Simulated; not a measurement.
# Ho2Au2Ge2, r2SCAN: a self-consistent calculation at fixed positions

Program: an electronic-structure code (development build), plane waves with its own PAW datasets. The cell matches entry 1510163 of the Crystallography Open Database, at 1.012 times its volume per atom.

## Input

Lengths are in Å, energies in eV and positions fractional. Keys for the starting density, mixing and convergence are left out.

```yaml
crystal:
  lattice:
    - [4.41904532, 0.0, 0.0]
    - [-2.20952266, 3.82700771, 0.0]
    - [0.0, 0.0, 7.26225566]
  atoms:
    - { symbol: Ho, position: [0.0, 0.0, 0.9628] }
    - { symbol: Ho, position: [0.0, 0.0, 0.4628] }
    - { symbol: Au, position: [0.3333, 0.6667, 0.25] }
    - { symbol: Au, position: [0.6666, 0.3333, 0.75] }
    - { symbol: Ge, position: [0.3333, 0.6667, 0.6705] }
    - { symbol: Ge, position: [0.6666, 0.3333, 0.1705] }
kpoints:
  mp_grid: { grid: [5, 5, 3], shift: [0.0, 0.0, 0.5] }
magnetization:
  spin_polarized: false
scf:
  occupations: { method: fermi_dirac, width: 0.0501 }
  lower_state_search: standard
hamiltonian:
  pseudopotentials: { kind: paw }
  xc: r2scan
basis:
  ecutwfc: 500
```

## Result

- Free energy: -57593.5447 eV per cell, -9598.9241 eV per atom (its zero depends on the PAW datasets)
- Energy extrapolated to zero smearing: -57593.3809 eV per cell
- Valence electrons: 108
- k-points at the start of the run: 24
- Spin: not polarised

Electrons near each atom are the smooth valence density's integral over a sphere (radii in Å: Ho 1.40, Au 1.40, Ge 1.40). The spheres may overlap, only waves up to 11 Å⁻¹ are summed, and the values aren't ionic charges.

| Atom | Electrons |
|---|---|
| Ho 1 | 18.91 |
| Ho 2 | 18.91 |
| Au 3 | 18.09 |
| Au 4 | 18.09 |
| Ge 5 | 13.14 |
| Ge 6 | 13.14 |

Long-wave Fourier components of the smooth valence density, as its integral over the cell times exp(-iG·r), in electrons:

| h k l | d, Å | Re | Im |
|---|---|---|---|
| 0 1 0 | 3.827 | 6.20 | 0.00 |
| 1 0 0 | 3.827 | 6.18 | -0.01 |
| 1 -1 0 | 3.827 | 6.18 | -0.01 |
| 0 0 2 | 3.631 | -11.5 | -4.31 |
| 0 1 1 | 3.386 | 6.66 | -8.64 |
| 0 1 -1 | 3.386 | -6.66 | -8.64 |
| 1 0 1 | 3.386 | -6.67 | 8.63 |
| 1 0 -1 | 3.386 | 6.66 | 8.64 |
| 1 -1 1 | 3.386 | 6.67 | -8.63 |
| 1 -1 -1 | 3.386 | -6.66 | -8.64 |
| 0 1 2 | 2.634 | 37.0 | 18.6 |
| 0 1 -2 | 2.634 | 37.0 | -18.6 |
| 1 0 2 | 2.634 | 37.0 | 18.6 |
| 1 0 -2 | 2.634 | 37.0 | -18.6 |

This state isn't known to be the ground state.
